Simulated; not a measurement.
# CH4, a composed functional: a self-consistent calculation at fixed positions

Program: an electronic-structure code (development build), plane waves with its own PAW datasets. The system is an isolated atom, molecule or cluster in a periodic box.

## Input

Lengths are in Å, energies in eV and positions fractional. Keys for the starting density, mixing and convergence are left out.

```yaml
crystal:
  lattice:
    - [10.288679, 0.0, 0.0]
    - [0.0, 10.105464, 0.0]
    - [0.0, 0.0, 10.345829]
  atoms:
    - { symbol: C, position: [0.489242104, 0.505396313, 0.496783839] }
    - { symbol: H, position: [0.424665086, 0.567635577, 0.45281068] }
    - { symbol: H, position: [0.452868033, 0.446746261, 0.57768071] }
    - { symbol: H, position: [0.524353551, 0.432364423, 0.42231929] }
    - { symbol: H, position: [0.575334914, 0.557894824, 0.536903543] }
kpoints:
  mp_grid: { grid: [1, 1, 1], shift: [0.0, 0.0, 0.0] }
magnetization:
  spin_polarized: false
scf:
  occupations: { method: fermi_dirac }
  lower_state_search: "off"
hamiltonian:
  pseudopotentials: { kind: paw }
  xc: { exchange: pbe, correlation: pbe }
basis:
  ecutwfc: 420
```

## Result

- Free energy: -315.5497 eV per cell, -63.1099 eV per atom (its zero depends on the PAW datasets)
- Energy extrapolated to zero smearing: -315.5497 eV per cell
- Valence electrons: 8
- k-points at the start of the run: 1
- Spin: not polarised

Electrons near each atom are the smooth valence density's integral over a sphere (radii in Å: C 1.06, H 0.66). The spheres may overlap, only waves up to 11 Å⁻¹ are summed, and the values aren't ionic charges.

| Atom | Electrons |
|---|---|
| C 1 | 4.61 |
| H 2 | 0.96 |
| H 3 | 0.87 |
| H 4 | 0.83 |
| H 5 | 0.84 |

Long-wave Fourier components of the smooth valence density, as its integral over the cell times exp(-iG·r), in electrons:

| h k l | d, Å | Re | Im |
|---|---|---|---|
| 0 0 1 | 10.346 | -7.40 | -0.14 |
| 1 0 0 | 10.289 | -7.41 | -0.39 |
| 0 1 0 | 10.105 | -7.38 | 0.16 |
| 1 0 1 | 7.295 | 6.83 | 0.50 |
| 1 0 -1 | 7.295 | 6.88 | 0.22 |
| 0 1 1 | 7.229 | 6.83 | -0.09 |
| 0 1 -1 | 7.229 | 6.84 | -0.31 |
| 1 1 0 | 7.210 | 6.84 | 0.27 |
| 1 -1 0 | 7.210 | 6.84 | 0.46 |
| 1 1 1 | 5.915 | -6.31 | -0.43 |
| 1 1 -1 | 5.915 | -6.37 | 0.05 |
| 1 -1 1 | 5.915 | -6.33 | -0.46 |
| 1 -1 -1 | 5.915 | -6.35 | -0.49 |
| 0 0 2 | 5.173 | 5.85 | 0.23 |

This state isn't known to be the ground state.
